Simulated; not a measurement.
# Sr2H2Br2, ωPBEh: a self-consistent calculation at fixed positions

Program: an electronic-structure code (development build), plane waves with its own PAW datasets. The cell is strained, with displaced atoms. It was generated, and needn't be a real material.

## Input

Lengths are in Å, energies in eV and positions fractional. Keys for the starting density, mixing and convergence are left out.

```yaml
crystal:
  lattice:
    - [4.147592, 0.036511, -0.004581]
    - [0.036511, 4.345104, -0.060904]
    - [-0.00785, -0.10437, 7.276184]
  atoms:
    - { symbol: Sr, position: [0.9873, 0.482563, 0.15691] }
    - { symbol: Sr, position: [0.481916, 0.99019, 0.820861] }
    - { symbol: H, position: [0.007121, 0.989328, 0.999108] }
    - { symbol: H, position: [0.495664, 0.489811, 0.013488] }
    - { symbol: Br, position: [0.993327, 0.518371, 0.685038] }
    - { symbol: Br, position: [0.49542, 0.998093, 0.318428] }
kpoints:
  mp_grid: { grid: [3, 3, 2], shift: [0, 0, 0] }
magnetization:
  spin_polarized: false
scf:
  occupations: { method: fermi_dirac }
hamiltonian:
  pseudopotentials: { kind: paw }
  xc: wpbeh
basis:
  ecutwfc: 420
```

## Result

The hybrid ran on the mesh above. Its free energy and density were then corrected to a 4×4×3 mesh, by adding the change that a PBE run showed between the two meshes.

- Free energy: -12701.4390 eV per cell, -2116.9065 eV per atom (its zero depends on the PAW datasets)
- Valence electrons: 36
- k-points at the start of the run: 10
- Spin: not polarised

Electrons near each atom are the smooth valence density's integral over a sphere (radii in Å: Sr 1.40, H 0.66, Br 1.40). The spheres may overlap, only waves up to 11 Å⁻¹ are summed, and the values aren't ionic charges.

| Atom | Electrons |
|---|---|
| Sr 1 | 8.03 |
| Sr 2 | 8.00 |
| H 3 | 0.68 |
| H 4 | 0.68 |
| Br 5 | 6.15 |
| Br 6 | 6.13 |

Long-wave Fourier components of the smooth valence density, as the integral over the cell of the density times exp(-iG·r), in electrons:

| h k l | d, Å | Re | Im |
|---|---|---|---|
| 0 0 1 | 7.274 | 5.37 | 0.52 |
| 0 1 0 | 4.343 | 0.06 | 0.29 |
| 1 0 0 | 4.147 | 0.01 | -0.22 |
| 0 1 -1 | 3.776 | 0.47 | -3.10 |
| 0 1 1 | 3.683 | -2.02 | 2.29 |
| 0 0 2 | 3.637 | -9.04 | -0.82 |
| 1 0 -1 | 3.606 | 0.09 | 2.39 |
| 1 0 1 | 3.600 | 1.47 | -2.62 |
| 1 1 0 | 3.026 | -13.3 | -1.49 |
| 1 -1 0 | 2.974 | -13.1 | -0.71 |
| 0 1 -2 | 2.828 | -0.49 | -11.5 |
| 1 1 -1 | 2.815 | -0.24 | -0.33 |
| 1 1 1 | 2.773 | -0.76 | -1.06 |
| 1 -1 1 | 2.770 | 0.02 | -0.32 |

This state isn't known to be the ground state.
